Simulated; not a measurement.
# Co2O6Sr2, PBE: a self-consistent calculation at fixed positions

Program: an electronic-structure code (development build), plane waves with its own PAW datasets. The cell is a known structure type with other elements put in, at an estimated volume. It was generated, and needn't be a real material.

## Input

Lengths are in Å, energies in eV and positions fractional. Keys for the starting density, mixing and convergence are left out.

```yaml
crystal:
  lattice:
    - [0.0, 3.75462867, 3.75462867]
    - [3.75462867, 0.0, 3.75462867]
    - [3.75462867, 3.75462867, 0.0]
  atoms:
    - { symbol: Co, position: [0.0, 0.0, 0.0], spin: 5.0 }
    - { symbol: Co, position: [0.5, 0.5, 0.5], spin: -5.0 }
    - { symbol: O, position: [0.75, 0.25, 0.25] }
    - { symbol: O, position: [0.25, 0.75, 0.75] }
    - { symbol: O, position: [0.25, 0.75, 0.25] }
    - { symbol: O, position: [0.75, 0.25, 0.75] }
    - { symbol: O, position: [0.25, 0.25, 0.75] }
    - { symbol: O, position: [0.75, 0.75, 0.25] }
    - { symbol: Sr, position: [0.25, 0.25, 0.25] }
    - { symbol: Sr, position: [0.75, 0.75, 0.75] }
kpoints:
  mp_grid: { grid: [4, 4, 4], shift: [0.0, 0.0, 0.0] }
magnetization:
  spin_polarized: true
scf:
  occupations: { method: fermi_dirac }
hamiltonian:
  pseudopotentials: { kind: paw }
  xc: pbe
basis:
  ecutwfc: 420
```

## Result

- Free energy: -20747.4086 eV per cell, -2074.7409 eV per atom (its zero depends on the PAW datasets)
- Energy extrapolated to zero smearing: -20747.3059 eV per cell
- Valence electrons: 90
- k-points at the start of the run: 8
- Spin: collinear
- Total spin moment of the cell: about -5.1 μB

Electrons near each atom are the smooth valence density's integral over a sphere (radii in Å: Co 1.39, O 0.95, Sr 1.40). The spheres may overlap, only waves up to 11 Å⁻¹ are summed, and the values aren't ionic charges. The spin moments are the program's own, from other spheres that don't overlap.

| Atom | Electrons | Spin moment, μB |
|---|---|---|
| Co 1 | 18.09 | -1.79 |
| Co 2 | 18.09 | -1.79 |
| O 3 | 5.69 | -0.18 |
| O 4 | 5.69 | -0.18 |
| O 5 | 5.69 | -0.18 |
| O 6 | 5.69 | -0.18 |
| O 7 | 5.69 | -0.18 |
| O 8 | 5.69 | -0.18 |
| Sr 9 | 8.14 | -0.01 |
| Sr 10 | 8.14 | -0.01 |

Long-wave Fourier components of the smooth valence density, as its integral over the cell times exp(-iG·r), in electrons:

| h k l | d, Å | Re | Im |
|---|---|---|---|
| 0 1 1 | 3.755 | 25.4 | 0.00 |
| 1 0 1 | 3.755 | 25.4 | 0.00 |
| 1 1 0 | 3.755 | 25.4 | 0.00 |
| 0 1 -1 | 2.655 | 22.8 | 0.00 |
| 1 0 -1 | 2.655 | 22.8 | 0.00 |
| 1 1 2 | 2.655 | 22.8 | 0.00 |
| 1 2 1 | 2.655 | 22.8 | 0.00 |
| 1 -1 0 | 2.655 | 22.8 | 0.00 |
| 2 1 1 | 2.655 | 22.8 | 0.00 |
| 2 2 2 | 2.168 | -5.42 | 0.00 |
| 0 0 2 | 2.168 | -5.42 | 0.00 |
| 0 2 0 | 2.168 | -5.42 | 0.00 |
| 2 0 0 | 2.168 | -5.42 | 0.00 |
| 0 2 2 | 1.877 | 38.2 | 0.00 |

This state isn't known to be the ground state.
